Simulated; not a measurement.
# K2Zn2As, a composed functional: a self-consistent calculation at fixed positions

Program: an electronic-structure code (development build), plane waves with its own PAW datasets. The cell is a crystal's, with a point defect. It was generated, and needn't be a real material.

## Input

Lengths are in Å, energies in eV and positions fractional. Keys for the starting density, mixing and convergence are left out.

```yaml
crystal:
  lattice:
    - [4.153114, -0.005935, 0.053512]
    - [-2.081697, 3.578443, 0.013386]
    - [0.129467, 0.112145, 10.177778]
  atoms:
    - { symbol: K, position: [0.976761, 0.994944, 0.988451] }
    - { symbol: K, position: [0.979563, 0.958352, 0.471188] }
    - { symbol: Zn, position: [0.341269, 0.685522, 0.755669] }
    - { symbol: Zn, position: [0.625363, 0.252613, 0.234828] }
    - { symbol: As, position: [0.360901, 0.657753, 0.265871] }
kpoints:
  mp_grid: { grid: [5, 5, 2], shift: [0.0, 0.0, 0.5] }
magnetization:
  spin_polarized: false
scf:
  occupations: { method: fermi_dirac, width: 0.021 }
  lower_state_search: "off"
hamiltonian:
  pseudopotentials: { kind: paw }
  xc: { exchange: r2scan, correlation: pbe }
basis:
  ecutwfc: 500
```

## Result

- Free energy: -14599.2448 eV per cell, -2919.8490 eV per atom (its zero depends on the PAW datasets)
- Energy extrapolated to zero smearing: -14599.2399 eV per cell
- Valence electrons: 57
- k-points at the start of the run: 25
- Spin: not polarised

Electrons near each atom are the smooth valence density's integral over a sphere (radii in Å: K 1.40, Zn 1.40, As 1.40). The spheres may overlap, only waves up to 11 Å⁻¹ are summed, and the values aren't ionic charges.

| Atom | Electrons |
|---|---|
| K 1 | 7.84 |
| K 2 | 7.87 |
| Zn 3 | 10.88 |
| Zn 4 | 11.51 |
| As 5 | 14.37 |

Long-wave Fourier components of the smooth valence density, as its integral over the cell times exp(-iG·r), in electrons:

| h k l | d, Å | Re | Im |
|---|---|---|---|
| 0 0 1 | 10.173 | 0.18 | -15.2 |
| 0 0 2 | 5.087 | -20.0 | 4.87 |
| 1 -1 0 | 3.596 | -3.31 | 11.8 |
| 1 0 0 | 3.585 | -7.23 | -8.33 |
| 0 1 0 | 3.575 | 1.42 | 10.5 |
| 1 0 1 | 3.417 | 5.51 | 9.09 |
| 1 -1 1 | 3.402 | -3.90 | 3.75 |
| 0 1 1 | 3.396 | -6.99 | -0.70 |
| 0 0 3 | 3.391 | 0.36 | 8.33 |
| 1 -1 -1 | 3.378 | 3.14 | -3.78 |
| 0 1 -1 | 3.349 | 8.37 | -4.66 |
| 1 0 -1 | 3.347 | -5.54 | -6.48 |
| 1 0 2 | 2.978 | 29.1 | 12.0 |
| 0 1 2 | 2.956 | 13.9 | -5.14 |

This state isn't known to be the ground state.
